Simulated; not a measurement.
# Y2Ge2O7, a composed functional: a self-consistent calculation at fixed positions

Program: an electronic-structure code (development build), plane waves with its own PAW datasets. The cell is a known structure type with other elements put in, at an estimated volume, with no exact symmetry. It was generated, and needn't be a real material.

## Input

Lengths are in Å, energies in eV and positions fractional. Keys for the starting density, mixing and convergence are left out.

```yaml
crystal:
  lattice:
    - [3.57457739, 4.56438059, 0.12585935]
    - [3.48608528, -4.49653925, -0.02351269]
    - [0.91686223, -0.06752082, -4.34184994]
  atoms:
    - { symbol: "Y", position: [0.291143, 0.697925, 0.968554] }
    - { symbol: "Y", position: [0.702187, 0.296506, 0.012945] }
    - { symbol: Ge, position: [0.225462, 0.232766, 0.599363] }
    - { symbol: Ge, position: [0.789383, 0.782135, 0.421386] }
    - { symbol: O, position: [0.999929, 0.98546, 0.517176] }
    - { symbol: O, position: [0.361822, 0.390846, 0.296615] }
    - { symbol: O, position: [0.621621, 0.626031, 0.718652] }
    - { symbol: O, position: [0.371856, 0.094453, 0.770178] }
    - { symbol: O, position: [0.919246, 0.621865, 0.198591] }
    - { symbol: O, position: [0.610705, 0.896477, 0.215279] }
    - { symbol: O, position: [0.075925, 0.38723, 0.78962] }
kpoints:
  mp_grid: { grid: [3, 4, 4], shift: [0.0, 0.5, 0.0] }
magnetization:
  spin_polarized: false
scf:
  occupations: { method: fermi_dirac }
  lower_state_search: "off"
hamiltonian:
  pseudopotentials: { kind: paw }
  xc: { exchange: { rpw86: 0.66, rpbe: 0.34 }, correlation: lda }
basis:
  ecutwfc: 420
```

## Result

- Free energy: -20610.1374 eV per cell, -1873.6489 eV per atom (its zero depends on the PAW datasets)
- Energy extrapolated to zero smearing: -20610.1374 eV per cell
- Valence electrons: 92
- k-points at the start of the run: 24
- Spin: not polarised

Electrons near each atom are the smooth valence density's integral over a sphere (radii in Å: Y 1.40, Ge 1.40, O 0.95). The spheres may overlap, only waves up to 11 Å⁻¹ are summed, and the values aren't ionic charges.

| Atom | Electrons |
|---|---|
| Y 1 | 9.02 |
| Y 2 | 8.91 |
| Ge 3 | 17.53 |
| Ge 4 | 17.02 |
| O 5 | 6.05 |
| O 6 | 6.07 |
| O 7 | 6.03 |
| O 8 | 6.15 |
| O 9 | 5.92 |
| O 10 | 5.96 |
| O 11 | 5.99 |

Long-wave Fourier components of the smooth valence density, as its integral over the cell times exp(-iG·r), in electrons:

| h k l | d, Å | Re | Im |
|---|---|---|---|
| 1 0 0 | 5.572 | -0.25 | -1.04 |
| 0 1 0 | 5.435 | -3.29 | 1.27 |
| 1 -1 0 | 4.528 | 20.8 | 0.41 |
| 0 0 1 | 4.353 | -7.48 | 2.93 |
| 0 1 1 | 3.724 | 4.39 | -0.16 |
| 1 0 1 | 3.679 | 7.58 | 0.52 |
| 1 1 0 | 3.464 | -21.5 | 2.02 |
| 1 0 -1 | 3.226 | -24.2 | 0.24 |
| 1 -1 -1 | 3.192 | -34.1 | -0.91 |
| 0 1 -1 | 3.144 | -23.5 | -0.54 |
| 1 -1 1 | 3.086 | -33.3 | 1.20 |
| 1 1 1 | 3.008 | 32.4 | -2.35 |
| 2 -1 0 | 2.794 | 7.49 | -1.54 |
| 2 0 0 | 2.786 | -15.5 | 1.40 |

This state isn't known to be the ground state.
